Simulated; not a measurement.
# BePd, LDA with spin-orbit coupling: a self-consistent calculation at fixed positions

Program: an electronic-structure code (development build), plane waves with its own PAW datasets. The cell is a known structure type with other elements put in, at an estimated volume. It was generated, and needn't be a real material.

## Input

Lengths are in Å, energies in eV and positions fractional. Keys for the starting density, mixing and convergence are left out.

```yaml
crystal:
  lattice:
    - [2.957408, 0.0, 0.0]
    - [0.0, 2.957408, 0.0]
    - [0.0, 0.0, 2.957408]
  atoms:
    - { symbol: Be, position: [0.5, 0.5, 0.5] }
    - { symbol: Pd, position: [0.0, 0.0, 0.0] }
kpoints:
  mp_grid: { grid: [6, 6, 6], shift: [0.5, 0.5, 0.5] }
magnetization:
  noncollinear: true
  spin_orbit: true
scf:
  occupations: { method: fermi_dirac }
hamiltonian:
  pseudopotentials: { kind: paw_fr }
  xc: lda
basis:
  ecutwfc: 420
```

## Result

- Free energy: -6935.6241 eV per cell, -3467.8120 eV per atom (its zero depends on the PAW datasets)
- Energy extrapolated to zero smearing: -6935.6001 eV per cell
- Valence electrons: 20
- k-points at the start of the run: 10
- Spin: spinor wavefunctions, with every site's spin moment under 0.01 μB

Electrons near each atom are the smooth valence density's integral over a sphere (radii in Å: Be 1.31, Pd 1.40). The spheres may overlap, only waves up to 11 Å⁻¹ are summed, and the values aren't ionic charges.

| Atom | Electrons |
|---|---|
| Be 1 | 1.75 |
| Pd 2 | 17.32 |

Long-wave Fourier components of the smooth valence density, as its integral over the cell times exp(-iG·r), in electrons:

| h k l | d, Å | Re | Im |
|---|---|---|---|
| 0 0 1 | 2.957 | 11.0 | 0.00 |
| 0 1 0 | 2.957 | 11.0 | 0.00 |
| 1 0 0 | 2.957 | 11.0 | 0.00 |
| 0 1 1 | 2.091 | 7.88 | 0.00 |
| 0 1 -1 | 2.091 | 7.88 | 0.00 |
| 1 0 1 | 2.091 | 7.88 | 0.00 |
| 1 0 -1 | 2.091 | 7.88 | 0.00 |
| 1 1 0 | 2.091 | 7.88 | 0.00 |
| 1 -1 0 | 2.091 | 7.88 | 0.00 |
| 1 1 1 | 1.708 | 5.66 | 0.00 |
| 1 1 -1 | 1.708 | 5.66 | 0.00 |
| 1 -1 1 | 1.708 | 5.66 | 0.00 |
| 1 -1 -1 | 1.708 | 5.66 | 0.00 |
| 0 0 2 | 1.479 | 4.00 | 0.00 |

This state isn't known to be the ground state.
